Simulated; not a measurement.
# TlS2Cr, PBEsol with spin-orbit coupling: a self-consistent calculation at fixed positions

Program: an electronic-structure code (development build), plane waves with its own PAW datasets. The cell matches entry 1530653 of the Crystallography Open Database, at 1.028 times its volume per atom.

## Input

Lengths are in Å, energies in eV and positions fractional. Keys for the starting density, mixing and convergence are left out.

```yaml
crystal:
  lattice:
    - [3.570282, 0.0, 0.0]
    - [-1.785141, 3.091957, 0.0]
    - [-1.785141, 1.030649, 7.373339]
  atoms:
    - { symbol: Tl, position: [0.1667, 0.8333, 0.5001] }
    - { symbol: S, position: [0.39, 0.61, 0.17] }
    - { symbol: Cr, position: [0.0, 0.0, 0.0], spin: 3, spin_axis: [-0.23317, 0.13462, 0.96307] }
    - { symbol: S, position: [0.61, 0.39, 0.83] }
kpoints:
  mp_grid: { grid: [6, 6, 3], shift: [0.5, 0.5, 0.5] }
magnetization:
  noncollinear: true
  spin_orbit: true
scf:
  occupations: { method: fermi_dirac, width: 0.0196 }
hamiltonian:
  pseudopotentials: { kind: paw_fr }
  xc: pbesol
basis:
  ecutwfc: 420
```

## Result

- Free energy: -16451.9208 eV per cell, -4112.9802 eV per atom (its zero depends on the PAW datasets)
- Energy extrapolated to zero smearing: -16451.9202 eV per cell
- Valence electrons: 39
- k-points at the start of the run: 108
- Spin: spinor wavefunctions
- Total spin moment of the cell: about (-0.5, 0.3, 3.0) μB

Electrons near each atom are the smooth valence density's integral over a sphere (radii in Å: Tl 1.40, S 1.32, Cr 1.40). The spheres may overlap, only waves up to 11 Å⁻¹ are summed, and the values aren't ionic charges. The spin moments are the program's own, under a smooth weight round each atom that overlaps its neighbours', so an atom can show some of a neighbour's spin and they needn't add up to the total.

| Atom | Electrons | Spin moment (x, y, z), μB |
|---|---|---|
| Tl 1 | 11.17 | 0.00, 0.00, 0.01 |
| S 2 | 5.36 | 0.00, 0.00, 0.02 |
| Cr 3 | 13.43 | -0.39, 0.23, 2.57 |
| S 4 | 5.36 | 0.00, 0.00, 0.03 |

Long-wave Fourier components of the smooth valence density, as its integral over the cell times exp(-iG·r), in electrons:

| h k l | d, Å | Re | Im |
|---|---|---|---|
| 0 0 1 | 7.373 | 6.52 | 0.01 |
| 0 0 2 | 3.687 | 15.0 | -0.01 |
| 0 1 0 | 3.062 | 8.78 | 6.11 |
| 1 0 0 | 3.062 | 8.78 | -6.11 |
| 1 -1 -1 | 3.062 | 8.78 | 6.11 |
| 0 1 1 | 2.978 | 6.85 | -5.94 |
| 1 0 -1 | 2.978 | 6.85 | 5.94 |
| 1 -1 0 | 2.978 | 6.85 | -5.94 |
| 0 1 -1 | 2.699 | 1.67 | -5.31 |
| 1 0 1 | 2.699 | 1.67 | 5.31 |
| 1 -1 -2 | 2.699 | 1.67 | -5.31 |
| 0 1 2 | 2.534 | 14.5 | 4.88 |
| 1 0 -2 | 2.534 | 14.5 | -4.88 |
| 1 -1 1 | 2.534 | 14.5 | 4.88 |

This state isn't known to be the ground state.
